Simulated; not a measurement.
# PrO3Co, PBE: a self-consistent calculation at fixed positions

Program: an electronic-structure code (development build), plane waves with its own PAW datasets. The cell matches entry 4124853 of the Crystallography Open Database, at 1.046 times its volume per atom.

## Input

Lengths are in Å, energies in eV and positions fractional. Keys for the starting density, mixing and convergence are left out.

```yaml
crystal:
  lattice:
    - [3.837668, 0.0, 0.0]
    - [0.0, 3.837668, 0.0]
    - [0.0, 0.0, 3.837668]
  atoms:
    - { symbol: Pr, position: [0.0, 0.0, 0.0] }
    - { symbol: O, position: [0.5, 0.5, 0.0] }
    - { symbol: O, position: [0.0, 0.5, 0.5] }
    - { symbol: O, position: [0.5, 0.0, 0.5] }
    - { symbol: Co, position: [0.5, 0.5, 0.5] }
kpoints:
  mp_grid: { grid: [5, 5, 5], shift: [0.0, 0.0, 0.0] }
magnetization:
  spin_polarized: false
scf:
  occupations: { method: fermi_dirac }
  lower_state_search: "off"
hamiltonian:
  pseudopotentials: { kind: paw }
  xc: pbe
basis:
  ecutwfc: 420
```

## Result

- Free energy: -13765.5998 eV per cell, -2753.1200 eV per atom (its zero depends on the PAW datasets)
- Energy extrapolated to zero smearing: -13765.3552 eV per cell
- Valence electrons: 48
- k-points at the start of the run: 10
- Spin: not polarised

Electrons near each atom are the smooth valence density's integral over a sphere (radii in Å: Pr 1.40, O 0.95, Co 1.39). The spheres may overlap, only waves up to 11 Å⁻¹ are summed, and the values aren't ionic charges.

| Atom | Electrons |
|---|---|
| Pr 1 | 10.18 |
| O 2 | 5.67 |
| O 3 | 5.67 |
| O 4 | 5.67 |
| Co 5 | 17.87 |

Long-wave Fourier components of the smooth valence density, as the integral over the cell of the density times exp(-iG·r), in electrons:

| h k l | d, Å | Re | Im |
|---|---|---|---|
| 0 0 1 | 3.838 | -11.5 | 0.00 |
| 0 1 0 | 3.838 | -11.5 | 0.00 |
| 1 0 0 | 3.838 | -11.5 | 0.00 |
| 0 1 1 | 2.714 | 12.4 | 0.00 |
| 0 1 -1 | 2.714 | 12.4 | 0.00 |
| 1 0 1 | 2.714 | 12.4 | 0.00 |
| 1 0 -1 | 2.714 | 12.4 | 0.00 |
| 1 1 0 | 2.714 | 12.4 | 0.00 |
| 1 -1 0 | 2.714 | 12.4 | 0.00 |
| 1 1 1 | 2.216 | 3.11 | 0.00 |
| 1 1 -1 | 2.216 | 3.11 | 0.00 |
| 1 -1 1 | 2.216 | 3.11 | 0.00 |
| 1 -1 -1 | 2.216 | 3.11 | 0.00 |
| 0 0 2 | 1.919 | 19.8 | 0.00 |

This state isn't known to be the ground state. Spin polarisation was switched off, and a magnetic state may lie much lower.
